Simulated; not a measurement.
# Hg8Cl8, r2SCAN: a self-consistent calculation at fixed positions

Program: an electronic-structure code (development build), plane waves with its own PAW datasets. The cell is a slab in vacuum. It was generated, and needn't be a real material.

## Input

Lengths are in Å, energies in eV and positions fractional. Keys for the starting density, mixing and convergence are left out.

```yaml
crystal:
  lattice:
    - [6.345524, 0.0, 0.0]
    - [1.460654, -4.196288, 0.0]
    - [0.0, 0.0, 33.05970273]
  atoms:
    - { symbol: Hg, position: [0.021574, 0.974679, 0.35622787] }
    - { symbol: Hg, position: [0.324878, 0.813581, 0.48584872] }
    - { symbol: Hg, position: [0.608805, 0.675562, 0.61577718] }
    - { symbol: Hg, position: [0.904721, 0.517605, 0.7428894] }
    - { symbol: Hg, position: [0.426518, 0.783142, 0.32744941] }
    - { symbol: Hg, position: [0.697132, 0.647633, 0.45543672] }
    - { symbol: Hg, position: [0.989318, 0.479049, 0.58667468] }
    - { symbol: Hg, position: [0.282658, 0.341218, 0.71526233] }
    - { symbol: Cl, position: [0.316012, 0.335625, 0.2571106] }
    - { symbol: Cl, position: [0.617607, 0.181439, 0.38804095] }
    - { symbol: Cl, position: [0.898417, 0.045528, 0.51665365] }
    - { symbol: Cl, position: [0.178221, 0.898041, 0.64735153] }
    - { symbol: Cl, position: [0.847174, 0.577508, 0.29440119] }
    - { symbol: Cl, position: [0.138911, 0.423416, 0.42335673] }
    - { symbol: Cl, position: [0.433152, 0.283457, 0.55226921] }
    - { symbol: Cl, position: [0.6958, 0.126381, 0.68594693] }
kpoints:
  mp_grid: { grid: [3, 4, 1], shift: [0.5, 0.0, 0.0] }
magnetization:
  spin_polarized: false
scf:
  occupations: { method: gaussian, width: 0.0663 }
  lower_state_search: "off"
hamiltonian:
  pseudopotentials: { kind: paw }
  xc: r2scan
efield:
  axis: 3
  dipole_correction: true
basis:
  ecutwfc: 500
```

## Result

- Free energy: -119295.9213 eV per cell, -7455.9951 eV per atom (its zero depends on the PAW datasets)
- Energy extrapolated to zero smearing: -119295.8987 eV per cell
- Valence electrons: 216
- k-points at the start of the run: 7
- Spin: not polarised

Electrons near each atom are the smooth valence density's integral over a sphere (radii in Å: Hg 1.40, Cl 1.28). The spheres may overlap, only waves up to 11 Å⁻¹ are summed, and the values aren't ionic charges.

| Atom | Electrons |
|---|---|
| Hg 1 | 18.42 |
| Hg 2 | 18.50 |
| Hg 3 | 18.48 |
| Hg 4 | 18.57 |
| Hg 5 | 18.40 |
| Hg 6 | 18.48 |
| Hg 7 | 18.46 |
| Hg 8 | 18.56 |
| Cl 9 | 5.94 |
| Cl 10 | 6.14 |
| Cl 11 | 6.12 |
| Cl 12 | 6.12 |
| Cl 13 | 6.03 |
| Cl 14 | 6.11 |
| Cl 15 | 6.11 |
| Cl 16 | 6.14 |

Long-wave Fourier components of the smooth valence density, as the integral over the cell of the density times exp(-iG·r), in electrons:

| h k l | d, Å | Re | Im |
|---|---|---|---|
| 0 0 1 | 33.060 | -132 | 15.9 |
| 0 0 2 | 16.530 | -7.82 | 1.66 |
| 0 0 3 | 11.020 | 42.4 | -18.2 |
| 0 0 4 | 8.265 | 6.41 | -2.19 |
| 0 0 5 | 6.612 | -22.1 | 21.8 |
| 1 0 0 | 5.993 | 3.25 | -4.00 |
| 1 0 1 | 5.897 | -3.38 | 11.1 |
| 1 0 -1 | 5.897 | 11.5 | -14.2 |
| 1 0 2 | 5.634 | -6.20 | 8.78 |
| 1 0 -2 | 5.634 | -14.9 | 10.2 |
| 0 0 6 | 5.510 | -5.34 | 8.45 |
| 1 0 3 | 5.265 | 2.91 | -13.8 |
| 1 0 -3 | 5.265 | 3.55 | 4.18 |
| 1 0 4 | 4.852 | -1.77 | -22.5 |

This state isn't known to be the ground state.
